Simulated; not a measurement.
# Ag2Se2H2, r2SCAN: a self-consistent calculation at fixed positions

Program: an electronic-structure code (development build), plane waves with its own PAW datasets. The cell is a known structure type with other elements put in, at an estimated volume. It was generated, and needn't be a real material.

## Input

Lengths are in Å, energies in eV and positions fractional. Keys for the starting density, mixing and convergence are left out.

```yaml
crystal:
  lattice:
    - [3.892735, 0.0, 0.0]
    - [0.0, 3.892735, 0.0]
    - [0.0, 0.0, 6.536694]
  atoms:
    - { symbol: Ag, position: [0.0, 0.0, 0.0] }
    - { symbol: Ag, position: [0.5, 0.5, 0.0] }
    - { symbol: Se, position: [0.0, 0.5, 0.2158] }
    - { symbol: Se, position: [0.5, 0.0, 0.7842] }
    - { symbol: H, position: [0.0, 0.5, 0.6579] }
    - { symbol: H, position: [0.5, 0.0, 0.3421] }
kpoints:
  mp_grid: { grid: [5, 5, 3], shift: [0.0, 0.0, 0.5] }
magnetization:
  spin_polarized: false
scf:
  occupations: { method: methfessel_paxton, width: 0.1135 }
  lower_state_search: "off"
hamiltonian:
  pseudopotentials: { kind: paw }
  xc: r2scan
basis:
  ecutwfc: 500
```

## Result

- Free energy: -26188.8804 eV per cell, -4364.8134 eV per atom (its zero depends on the PAW datasets)
- Energy extrapolated to zero smearing: -26188.8796 eV per cell
- Valence electrons: 72
- k-points at the start of the run: 12
- Spin: not polarised

Electrons near each atom are the smooth valence density's integral over a sphere (radii in Å: Ag 1.40, Se 1.40, H 0.66). The spheres may overlap, only waves up to 11 Å⁻¹ are summed, and the values aren't ionic charges.

| Atom | Electrons |
|---|---|
| Ag 1 | 18.60 |
| Ag 2 | 18.60 |
| Se 3 | 15.26 |
| Se 4 | 15.26 |
| H 5 | 0.45 |
| H 6 | 0.45 |

Long-wave Fourier components of the smooth valence density, as its integral over the cell times exp(-iG·r), in electrons:

| h k l | d, Å | Re | Im |
|---|---|---|---|
| 0 0 1 | 6.537 | 39.5 | 0.00 |
| 0 1 1 | 3.345 | 0.00 | 21.5 |
| 0 1 -1 | 3.345 | 0.00 | -21.5 |
| 1 0 1 | 3.345 | 0.00 | -21.5 |
| 1 0 -1 | 3.345 | 0.00 | 21.5 |
| 0 0 2 | 3.268 | 5.51 | 0.00 |
| 1 1 0 | 2.753 | 2.01 | 0.00 |
| 1 -1 0 | 2.753 | 2.01 | 0.00 |
| 1 1 1 | 2.537 | 18.4 | 0.00 |
| 1 1 -1 | 2.537 | 18.4 | 0.00 |
| 1 -1 1 | 2.537 | 18.4 | 0.00 |
| 1 -1 -1 | 2.537 | 18.4 | 0.00 |
| 0 1 2 | 2.503 | 0.00 | 8.88 |
| 0 1 -2 | 2.503 | 0.00 | -8.88 |

This state isn't known to be the ground state.
